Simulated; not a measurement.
# O4C4H2Li2, r2SCAN: a self-consistent calculation at fixed positions

Program: an electronic-structure code (development build), plane waves with its own PAW datasets. The cell is disordered. It was generated, and needn't be a real material.

## Input

Lengths are in Å, energies in eV and positions fractional. Keys for the starting density, mixing and convergence are left out.

```yaml
crystal:
  lattice:
    - [5.048091, 0.402857, -0.000417]
    - [-0.567822, 4.612579, -1.114747]
    - [0.04079, 0.140922, 4.965111]
  atoms:
    - { symbol: O, position: [0.47538, 0.860213, 0.695833] }
    - { symbol: O, position: [0.000363, 0.247091, 0.250908] }
    - { symbol: O, position: [0.019413, 0.815948, 0.541922] }
    - { symbol: O, position: [0.677995, 0.687234, 0.368829] }
    - { symbol: C, position: [0.834867, 0.665192, 0.853218] }
    - { symbol: C, position: [0.703094, 0.329391, 0.530058] }
    - { symbol: C, position: [0.449067, 0.364589, 0.144753] }
    - { symbol: C, position: [0.773657, 0.108308, 0.908642] }
    - { symbol: H, position: [0.035762, 0.493567, 0.053513] }
    - { symbol: H, position: [0.754861, 0.996816, 0.262755] }
    - { symbol: Li, position: [0.305747, 0.861266, 0.155738] }
    - { symbol: Li, position: [0.233664, 0.287135, 0.682044] }
kpoints:
  mp_grid: { grid: [4, 4, 4], shift: [0.5, 0.5, 0.5] }
magnetization:
  spin_polarized: false
scf:
  occupations: { method: fermi_dirac, width: 0.1129 }
  lower_state_search: "off"
hamiltonian:
  pseudopotentials: { kind: paw }
  xc: r2scan
basis:
  ecutwfc: 500
```

## Result

- Free energy: -3691.3206 eV per cell, -307.6101 eV per atom (its zero depends on the PAW datasets)
- Energy extrapolated to zero smearing: -3691.2178 eV per cell
- Valence electrons: 48
- k-points at the start of the run: 32
- Spin: not polarised

Electrons near each atom are the smooth valence density's integral over a sphere (radii in Å: O 0.95, C 1.06, H 0.66, Li 1.40). The spheres may overlap, only waves up to 11 Å⁻¹ are summed, and the values aren't ionic charges.

| Atom | Electrons |
|---|---|
| O 1 | 5.32 |
| O 2 | 5.40 |
| O 3 | 5.32 |
| O 4 | 5.32 |
| C 5 | 3.07 |
| C 6 | 3.03 |
| C 7 | 3.05 |
| C 8 | 3.06 |
| H 9 | 0.48 |
| H 10 | 0.42 |
| Li 11 | 2.51 |
| Li 12 | 2.49 |

Long-wave Fourier components of the smooth valence density, as its integral over the cell times exp(-iG·r), in electrons:

| h k l | d, Å | Re | Im |
|---|---|---|---|
| 1 0 0 | 5.060 | 1.49 | 7.21 |
| 0 0 1 | 4.860 | -6.19 | -1.31 |
| 0 1 0 | 4.672 | 1.84 | 3.73 |
| 0 1 -1 | 3.781 | 4.85 | -10.0 |
| 1 0 1 | 3.508 | -0.62 | -4.85 |
| 1 -1 0 | 3.504 | 2.28 | 1.30 |
| 1 0 -1 | 3.502 | -1.77 | 1.21 |
| 1 1 0 | 3.365 | -1.85 | -5.40 |
| 1 -1 1 | 3.079 | -0.48 | -0.86 |
| 0 1 1 | 3.067 | -5.13 | -1.82 |
| 1 1 -1 | 2.980 | 3.88 | 4.40 |
| 1 -1 -1 | 2.652 | -4.88 | 7.07 |
| 1 1 1 | 2.594 | -3.96 | -1.07 |
| 2 0 0 | 2.530 | 3.71 | -0.16 |

This state isn't known to be the ground state.
